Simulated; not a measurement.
# ErB2Co3, a composed functional: a self-consistent calculation at fixed positions

Program: an electronic-structure code (development build), plane waves with its own PAW datasets. The cell is a slab in vacuum. It was generated, and needn't be a real material.

## Input

Lengths are in Å, energies in eV and positions fractional. Keys for the starting density, mixing and convergence are left out.

```yaml
crystal:
  lattice:
    - [5.072758, 0.0, 0.0]
    - [2.570456, -4.430972, 0.0]
    - [0.0, 0.0, 13.590351]
  atoms:
    - { symbol: Er, position: [0.011007, 0.999466, 0.054546], spin: 3.0 }
    - { symbol: B, position: [0.333729, 0.33119, 0.062207] }
    - { symbol: B, position: [0.660363, 0.670807, 0.057992] }
    - { symbol: Co, position: [0.50353, 0.498473, 0.174573], spin: 3.0 }
    - { symbol: Co, position: [0.993236, 0.498153, 0.173138], spin: 3.0 }
    - { symbol: Co, position: [0.504685, 0.004115, 0.168446], spin: 3.0 }
kpoints:
  mp_grid: { grid: [4, 4, 1], shift: [0.5, 0.5, 0.0] }
magnetization:
  spin_polarized: true
scf:
  occupations: { method: fermi_dirac }
hamiltonian:
  pseudopotentials: { kind: paw }
  xc: { exchange: r2scan, correlation: pbesol }
basis:
  ecutwfc: 500
```

## Result

- Free energy: -27826.7124 eV per cell, -4637.7854 eV per atom (its zero depends on the PAW datasets)
- Energy extrapolated to zero smearing: -27826.6453 eV per cell
- Valence electrons: 79
- k-points at the start of the run: 8
- Spin: collinear
- Total spin moment of the cell: about 1.8 μB

Electrons near each atom are the smooth valence density's integral over a sphere (radii in Å: Er 1.40, B 1.15, Co 1.39). The spheres may overlap, only waves up to 11 Å⁻¹ are summed, and the values aren't ionic charges. The spin moments are the program's own, from other spheres that don't overlap.

| Atom | Electrons | Spin moment, μB |
|---|---|---|
| Er 1 | 19.73 | -2.97 |
| B 2 | 2.56 | 0.03 |
| B 3 | 2.51 | 0.04 |
| Co 4 | 16.63 | 1.61 |
| Co 5 | 16.65 | 1.64 |
| Co 6 | 16.74 | 1.52 |

Long-wave Fourier components of the smooth valence density, as its integral over the cell times exp(-iG·r), in electrons:

| h k l | d, Å | Re | Im |
|---|---|---|---|
| 0 0 1 | 13.590 | 49.1 | -53.6 |
| 0 0 2 | 6.795 | -7.47 | -55.8 |
| 0 0 3 | 4.530 | -33.0 | -14.8 |
| 0 1 0 | 4.431 | 0.78 | -0.63 |
| 1 1 0 | 4.417 | 0.66 | -1.36 |
| 1 0 0 | 4.388 | 0.54 | 0.11 |
| 0 1 1 | 4.213 | 7.34 | 7.54 |
| 0 1 -1 | 4.213 | 8.60 | -8.03 |
| 1 1 1 | 4.201 | 6.39 | 6.14 |
| 1 1 -1 | 4.201 | 7.41 | -8.48 |
| 1 0 1 | 4.176 | 7.74 | 6.97 |
| 1 0 -1 | 4.176 | 6.29 | -7.97 |
| 0 1 2 | 3.712 | 19.2 | 2.04 |
| 0 1 -2 | 3.712 | 20.4 | -1.11 |

This state isn't known to be the ground state. An open f shell has many self-consistent states, and a run often ends in a higher one.
